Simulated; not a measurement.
# Ir6Hf2, a composed functional: a self-consistent calculation at fixed positions

Program: an electronic-structure code (development build), plane waves with its own PAW datasets. The cell is strained, with displaced atoms. It was generated, and needn't be a real material.

## Input

Lengths are in Å, energies in eV and positions fractional. Keys for the starting density, mixing and convergence are left out.

```yaml
crystal:
  lattice:
    - [4.016634, 0.016877, -4.014223]
    - [0.010164, 4.037506, -0.006713]
    - [4.02056, 0.00345, 4.018149]
  atoms:
    - { symbol: Ir, position: [0.237637, 0.501794, 0.759714] }
    - { symbol: Ir, position: [0.766617, 0.479172, 0.239757] }
    - { symbol: Ir, position: [0.007039, 0.98181, 0.507342] }
    - { symbol: Ir, position: [0.507875, 0.004913, 0.994108] }
    - { symbol: Ir, position: [0.247046, 0.48276, 0.266901] }
    - { symbol: Ir, position: [0.74981, 0.505722, 0.743981] }
    - { symbol: Hf, position: [0.997049, 0.023984, 0.999831] }
    - { symbol: Hf, position: [0.505574, 0.9949, 0.493054] }
kpoints:
  mp_grid: { grid: [2, 3, 2], shift: [0, 0, 0] }
magnetization:
  spin_polarized: false
scf:
  occupations: { method: fermi_dirac }
hamiltonian:
  pseudopotentials: { kind: paw }
  xc:
    exchange: hjs_pbesol
    correlation: pbesol
    exx: { coeff: 0.2, omega: 0.196 }
basis:
  ecutwfc: 420
```

## Result

The hybrid ran on the mesh above. Its free energy and density were then corrected to a 3×5×3 mesh, by adding the change that a PBEsol run showed between the two meshes.

- Free energy: -102223.8900 eV per cell, -12777.9863 eV per atom (its zero depends on the PAW datasets)
- Valence electrons: 154
- k-points at the start of the run: 8
- Spin: not polarised

Electrons near each atom are the smooth valence density's integral over a sphere (radii in Å: Ir 1.40, Hf 1.40). The spheres may overlap, only waves up to 11 Å⁻¹ are summed, and the values aren't ionic charges.

| Atom | Electrons |
|---|---|
| Ir 1 | 16.03 |
| Ir 2 | 16.05 |
| Ir 3 | 16.06 |
| Ir 4 | 15.99 |
| Ir 5 | 16.02 |
| Ir 6 | 16.04 |
| Hf 7 | 24.18 |
| Hf 8 | 24.07 |

Long-wave Fourier components of the smooth valence density, as its integral over the cell times exp(-iG·r), in electrons:

| h k l | d, Å | Re | Im |
|---|---|---|---|
| 0 0 1 | 5.684 | -0.22 | 0.31 |
| 1 0 0 | 5.679 | 2.91 | 1.27 |
| 0 1 0 | 4.037 | 15.6 | -3.80 |
| 1 0 1 | 4.019 | 15.8 | 2.19 |
| 1 0 -1 | 4.016 | 15.9 | 1.28 |
| 1 1 0 | 3.300 | -2.32 | -0.84 |
| 0 1 1 | 3.293 | -3.04 | -4.99 |
| 0 1 -1 | 3.290 | 3.24 | -4.81 |
| 1 -1 0 | 3.281 | -2.45 | 3.05 |
| 1 1 1 | 2.855 | 14.6 | -2.03 |
| 1 1 -1 | 2.852 | 14.8 | -3.66 |
| 1 -1 -1 | 2.843 | 13.9 | 1.03 |
| 0 0 2 | 2.842 | 14.9 | 2.54 |
| 1 -1 1 | 2.841 | 14.5 | 4.44 |

This state isn't known to be the ground state.
